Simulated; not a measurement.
# O4Ca2Pt2Cl2, PBE: a self-consistent calculation at fixed positions

Program: an electronic-structure code (development build), plane waves with its own PAW datasets. The cell is a known structure type with other elements put in, at an estimated volume. It was generated, and needn't be a real material.

## Input

Lengths are in Å, energies in eV and positions fractional. Keys for the starting density, mixing and convergence are left out.

```yaml
crystal:
  lattice:
    - [0.0, 3.884335, 0.0]
    - [5.073075, -1.942167, 0.0]
    - [2.068205, 0.0, -8.594872]
  atoms:
    - { symbol: O, position: [0.6815, 0.363, 0.9461] }
    - { symbol: O, position: [0.3185, 0.637, 0.0539] }
    - { symbol: Ca, position: [0.6079, 0.2158, 0.7065] }
    - { symbol: Ca, position: [0.3921, 0.7842, 0.2935] }
    - { symbol: Pt, position: [0.1372, 0.2744, 0.9999] }
    - { symbol: Pt, position: [0.8628, 0.7256, 0.0001] }
    - { symbol: Cl, position: [0.3354, 0.6708, 0.6245] }
    - { symbol: Cl, position: [0.6646, 0.3292, 0.3755] }
    - { symbol: O, position: [0.0253, 0.0506, 0.8367] }
    - { symbol: O, position: [0.9747, 0.9494, 0.1633] }
kpoints:
  mp_grid: { grid: [5, 4, 2], shift: [0.0, 0.0, 0.5] }
magnetization:
  spin_polarized: false
scf:
  occupations: { method: fermi_dirac }
  lower_state_search: "off"
hamiltonian:
  pseudopotentials: { kind: paw }
  xc: pbe
basis:
  ecutwfc: 420
```

## Result

- Free energy: -33109.9940 eV per cell, -3310.9994 eV per atom (its zero depends on the PAW datasets)
- Energy extrapolated to zero smearing: -33109.9441 eV per cell
- Valence electrons: 94
- k-points at the start of the run: 20
- Spin: not polarised

Electrons near each atom are the smooth valence density's integral over a sphere (radii in Å: O 0.95, Ca 1.40, Pt 1.40, Cl 1.28). The spheres may overlap, only waves up to 11 Å⁻¹ are summed, and the values aren't ionic charges.

| Atom | Electrons |
|---|---|
| O 1 | 5.73 |
| O 2 | 5.73 |
| Ca 3 | 8.49 |
| Ca 4 | 8.49 |
| Pt 5 | 17.54 |
| Pt 6 | 17.54 |
| Cl 7 | 6.24 |
| Cl 8 | 6.24 |
| O 9 | 5.75 |
| O 10 | 5.75 |

Long-wave Fourier components of the smooth valence density, as its integral over the cell times exp(-iG·r), in electrons:

| h k l | d, Å | Re | Im |
|---|---|---|---|
| 0 0 1 | 8.595 | 36.4 | 0.00 |
| 0 1 0 | 4.932 | -3.19 | 0.00 |
| 0 1 1 | 4.789 | 10.2 | 0.00 |
| 0 0 2 | 4.297 | 18.4 | 0.00 |
| 0 1 -1 | 3.902 | -14.8 | 0.00 |
| 0 1 2 | 3.697 | -6.79 | 0.00 |
| 1 0 0 | 3.614 | 7.31 | 0.00 |
| 1 -1 0 | 3.614 | 7.31 | 0.00 |
| 1 -1 -1 | 3.439 | 18.4 | 0.00 |
| 1 0 1 | 3.439 | 18.4 | 0.00 |
| 1 0 -1 | 3.234 | 25.4 | 0.00 |
| 1 -1 1 | 3.234 | 25.4 | 0.00 |
| 0 1 -2 | 2.919 | -20.7 | 0.00 |
| 1 0 2 | 2.891 | 7.95 | 0.00 |

This state isn't known to be the ground state.
